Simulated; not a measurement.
# YC2, PBE: a self-consistent calculation at fixed positions

Program: an electronic-structure code (development build), plane waves with its own PAW datasets. The cell matches entry 1532420 of the Crystallography Open Database, at 1.038 times its volume per atom.

## Input

Lengths are in Å, energies in eV and positions fractional. Keys for the starting density, mixing and convergence are left out.

```yaml
crystal:
  lattice:
    - [0.0, 3.723176, 0.0]
    - [3.723176, 0.0, 0.0]
    - [1.861588, 1.861588, -3.132871]
  atoms:
    - { symbol: "Y", position: [0.0, 0.0, 0.0] }
    - { symbol: C, position: [0.3951, 0.3951, 0.2098] }
    - { symbol: C, position: [0.6049, 0.6049, 0.7902] }
kpoints:
  mp_grid: { grid: [6, 6, 6], shift: [0.0, 0.0, 0.5] }
magnetization:
  spin_polarized: false
scf:
  occupations: { method: fermi_dirac }
  lower_state_search: "off"
hamiltonian:
  pseudopotentials: { kind: paw }
  xc: pbe
basis:
  ecutwfc: 420
```

## Result

- Free energy: -4351.1952 eV per cell, -1450.3984 eV per atom (its zero depends on the PAW datasets)
- Energy extrapolated to zero smearing: -4351.1834 eV per cell
- Valence electrons: 19
- k-points at the start of the run: 28
- Spin: not polarised

Electrons near each atom are the smooth valence density's integral over a sphere (radii in Å: Y 1.40, C 1.06). The spheres may overlap, only waves up to 11 Å⁻¹ are summed, and the values aren't ionic charges.

| Atom | Electrons |
|---|---|
| Y 1 | 8.86 |
| C 2 | 4.17 |
| C 3 | 4.17 |

Long-wave Fourier components of the smooth valence density, as its integral over the cell times exp(-iG·r), in electrons:

| h k l | d, Å | Re | Im |
|---|---|---|---|
| 0 1 0 | 3.201 | 1.65 | 0.00 |
| 0 1 1 | 3.201 | 1.65 | 0.00 |
| 1 0 0 | 3.201 | 1.65 | 0.00 |
| 1 0 1 | 3.201 | 1.65 | 0.00 |
| 0 0 1 | 3.133 | 6.44 | 0.00 |
| 1 1 1 | 2.633 | 8.62 | 0.00 |
| 1 -1 0 | 2.633 | 8.62 | 0.00 |
| 1 1 0 | 2.015 | 3.50 | 0.00 |
| 1 1 2 | 2.015 | 3.50 | 0.00 |
| 1 -1 1 | 2.015 | 3.50 | 0.00 |
| 1 -1 -1 | 2.015 | 3.50 | 0.00 |
| 0 2 1 | 1.862 | 4.48 | 0.00 |
| 2 0 1 | 1.862 | 4.48 | 0.00 |
| 0 1 2 | 1.821 | 2.93 | 0.00 |

This state isn't known to be the ground state.
